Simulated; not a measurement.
# Sr2BGeO6, r2SCAN: a self-consistent calculation at fixed positions

Program: an electronic-structure code (development build), plane waves with its own PAW datasets. The cell is a known structure type with other elements put in, at an estimated volume. It was generated, and needn't be a real material.

## Input

Lengths are in Å, energies in eV and positions fractional. Keys for the starting density, mixing and convergence are left out.

```yaml
crystal:
  lattice:
    - [0.0, 5.520582, 0.0]
    - [5.520582, 0.0, 0.0]
    - [2.760291, 2.760291, -3.908638]
  atoms:
    - { symbol: Sr, position: [0.75, 0.25, 0.5] }
    - { symbol: Sr, position: [0.25, 0.75, 0.5] }
    - { symbol: B, position: [0.0, 0.0, 0.0] }
    - { symbol: Ge, position: [0.5, 0.5, 0.0] }
    - { symbol: O, position: [0.2499, 0.2499, 0.5002] }
    - { symbol: O, position: [0.7501, 0.7501, 0.4998] }
    - { symbol: O, position: [0.2327, 0.2671, 0.0] }
    - { symbol: O, position: [0.2671, 0.7673, 0.0] }
    - { symbol: O, position: [0.7673, 0.7329, 0.0] }
    - { symbol: O, position: [0.7329, 0.2327, 0.0] }
kpoints:
  mp_grid: { grid: [4, 4, 5], shift: [0.0, 0.0, 0.0] }
magnetization:
  spin_polarized: false
scf:
  occupations: { method: fermi_dirac }
  lower_state_search: "off"
hamiltonian:
  pseudopotentials: { kind: paw }
  xc: r2scan
basis:
  ecutwfc: 500
```

## Result

- Free energy: -14983.8946 eV per cell, -1498.3895 eV per atom (its zero depends on the PAW datasets)
- Energy extrapolated to zero smearing: -14983.8119 eV per cell
- Valence electrons: 73
- k-points at the start of the run: 42
- Spin: not polarised

Electrons near each atom are the smooth valence density's integral over a sphere (radii in Å: Sr 1.40, B 1.15, Ge 1.40, O 0.95). The spheres may overlap, only waves up to 11 Å⁻¹ are summed, and the values aren't ionic charges.

| Atom | Electrons |
|---|---|
| Sr 1 | 8.03 |
| Sr 2 | 8.03 |
| B 3 | 2.08 |
| Ge 4 | 13.84 |
| O 5 | 5.64 |
| O 6 | 5.64 |
| O 7 | 5.64 |
| O 8 | 5.64 |
| O 9 | 5.64 |
| O 10 | 5.64 |

Long-wave Fourier components of the smooth valence density, as its integral over the cell times exp(-iG·r), in electrons:

| h k l | d, Å | Re | Im |
|---|---|---|---|
| 0 1 0 | 4.510 | -9.52 | 0.00 |
| 0 1 1 | 4.510 | -9.52 | 0.00 |
| 1 0 0 | 4.510 | -9.52 | 0.00 |
| 1 0 1 | 4.510 | -9.52 | 0.00 |
| 0 0 1 | 3.909 | 10.3 | 0.00 |
| 1 1 1 | 3.904 | 10.1 | 0.00 |
| 1 -1 0 | 3.904 | 10.1 | 0.00 |
| 1 1 0 | 2.762 | 9.43 | 0.00 |
| 1 1 2 | 2.762 | 9.43 | 0.00 |
| 1 -1 1 | 2.762 | 9.43 | 0.00 |
| 1 -1 -1 | 2.762 | 9.43 | 0.00 |
| 0 2 1 | 2.760 | 10.0 | 0.00 |
| 2 0 1 | 2.760 | 10.0 | 0.00 |
| 0 1 2 | 2.356 | -7.68 | 0.00 |

This state isn't known to be the ground state.
